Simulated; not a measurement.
# Te4Sb2Ag2, r2SCAN: a self-consistent calculation at fixed positions

Program: an electronic-structure code (development build), plane waves with its own PAW datasets. The cell is strained, with displaced atoms. It was generated, and needn't be a real material.

## Input

Lengths are in Å, energies in eV and positions fractional. Keys for the starting density, mixing and convergence are left out.

```yaml
crystal:
  lattice:
    - [4.267682, 0.155451, -6.006925]
    - [0.002613, 4.311723, -0.108073]
    - [4.296251, -0.150226, 6.027126]
  atoms:
    - { symbol: Te, position: [0.01926, 0.955899, 0.015276] }
    - { symbol: Te, position: [0.501037, 0.023785, 0.499721] }
    - { symbol: Te, position: [0.964924, 0.508807, 0.499092] }
    - { symbol: Te, position: [0.507182, 0.490897, 0.98376] }
    - { symbol: Sb, position: [0.237549, 0.970226, 0.770228] }
    - { symbol: Sb, position: [0.739949, 0.942301, 0.249799] }
    - { symbol: Ag, position: [0.255513, 0.507971, 0.259488] }
    - { symbol: Ag, position: [0.776261, 0.532188, 0.771475] }
kpoints:
  mp_grid: { grid: [3, 4, 3], shift: [0.0, 0.0, 0.0] }
magnetization:
  spin_polarized: false
scf:
  occupations: { method: fermi_dirac }
  lower_state_search: "off"
hamiltonian:
  pseudopotentials: { kind: paw }
  xc: r2scan
basis:
  ecutwfc: 500
```

## Result

- Free energy: -56185.4879 eV per cell, -7023.1860 eV per atom (its zero depends on the PAW datasets)
- Energy extrapolated to zero smearing: -56185.4276 eV per cell
- Valence electrons: 132
- k-points at the start of the run: 19
- Spin: not polarised

Electrons near each atom are the smooth valence density's integral over a sphere (radii in Å: Te 1.40, Sb 1.40, Ag 1.40). The spheres may overlap, only waves up to 11 Å⁻¹ are summed, and the values aren't ionic charges.

| Atom | Electrons |
|---|---|
| Te 1 | 14.15 |
| Te 2 | 14.06 |
| Te 3 | 14.13 |
| Te 4 | 14.11 |
| Sb 5 | 12.99 |
| Sb 6 | 13.03 |
| Ag 7 | 17.94 |
| Ag 8 | 17.99 |

Long-wave Fourier components of the smooth valence density, as the integral over the cell of the density times exp(-iG·r), in electrons:

| h k l | d, Å | Re | Im |
|---|---|---|---|
| 0 0 1 | 6.991 | 2.83 | -0.27 |
| 1 0 0 | 6.960 | 2.01 | 1.90 |
| 1 0 -1 | 6.011 | 9.34 | -4.83 |
| 0 1 0 | 4.308 | -9.51 | 11.4 |
| 1 0 1 | 4.282 | -7.62 | 0.16 |
| 0 1 -1 | 3.714 | 0.04 | 5.31 |
| 1 1 0 | 3.713 | -5.33 | 2.10 |
| 1 0 -2 | 3.636 | -2.31 | 5.29 |
| 2 0 -1 | 3.623 | 1.76 | -8.63 |
| 0 1 1 | 3.622 | -0.13 | 2.65 |
| 1 -1 0 | 3.614 | 1.79 | -10.1 |
| 1 1 -1 | 3.588 | -3.86 | -2.61 |
| 0 0 2 | 3.495 | -4.79 | 8.12 |
| 2 0 0 | 3.480 | -5.71 | 3.57 |

This state isn't known to be the ground state.
